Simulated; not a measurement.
# Mg3FLa, B3LYP5: a self-consistent calculation at fixed positions

Program: an electronic-structure code (development build), plane waves with its own PAW datasets. The cell is a crystal's, with a point defect. It was generated, and needn't be a real material.

## Input

Lengths are in Å, energies in eV and positions fractional. Keys for the starting density, mixing and convergence are left out.

```yaml
crystal:
  lattice:
    - [0.000224, 4.604886, -0.003045]
    - [4.558002, 0.000224, 0.023793]
    - [2.249415, 2.306356, -5.758856]
  atoms:
    - { symbol: Mg, position: [0.743901, 0.244405, 0.499319] }
    - { symbol: Mg, position: [0.237951, 0.741317, 0.509468] }
    - { symbol: F, position: [0.387687, 0.394115, 0.208909] }
    - { symbol: Mg, position: [0.6172, 0.616818, 0.78198] }
    - { symbol: La, position: [0.996503, 0.011191, 0.995964] }
kpoints:
  mp_grid: { grid: [3, 3, 2], shift: [0, 0, 0] }
magnetization:
  spin_polarized: false
scf:
  occupations: { method: fermi_dirac, width: 0.0922 }
hamiltonian:
  pseudopotentials: { kind: paw }
  xc: b3lyp5
basis:
  ecutwfc: 420
```

## Result

The hybrid ran on the mesh above. Its free energy and density were then corrected to a 4×4×3 mesh, by adding the change that a BLYP run showed between the two meshes.

- Free energy: -12847.2060 eV per cell, -2569.4412 eV per atom (its zero depends on the PAW datasets)
- Valence electrons: 48
- k-points at the start of the run: 10
- Spin: not polarised

Electrons near each atom are the smooth valence density's integral over a sphere (radii in Å: Mg 1.40, F 0.96, La 1.40). The spheres may overlap, only waves up to 11 Å⁻¹ are summed, and the values aren't ionic charges.

| Atom | Electrons |
|---|---|
| Mg 1 | 8.88 |
| Mg 2 | 8.89 |
| F 3 | 6.64 |
| Mg 4 | 9.02 |
| La 5 | 8.11 |

Long-wave Fourier components of the smooth valence density, as its integral over the cell times exp(-iG·r), in electrons:

| h k l | d, Å | Re | Im |
|---|---|---|---|
| 0 0 1 | 5.769 | -6.31 | 3.17 |
| 1 0 1 | 4.279 | -5.24 | -1.01 |
| 1 0 0 | 4.275 | -4.23 | 1.65 |
| 0 1 0 | 4.254 | -4.90 | 1.21 |
| 0 1 1 | 4.224 | -5.70 | -1.40 |
| 1 1 1 | 3.240 | 2.89 | -1.60 |
| 1 -1 0 | 3.239 | 2.87 | 0.45 |
| 0 1 -1 | 2.954 | 10.2 | 0.61 |
| 1 0 2 | 2.954 | 8.00 | -0.87 |
| 1 0 -1 | 2.950 | 9.09 | 0.92 |
| 0 1 2 | 2.924 | 9.55 | -1.29 |
| 0 0 2 | 2.885 | 6.22 | -0.45 |
| 1 -1 1 | 2.834 | 20.2 | 1.56 |
| 1 1 0 | 2.833 | 18.9 | -0.14 |

This state isn't known to be the ground state.
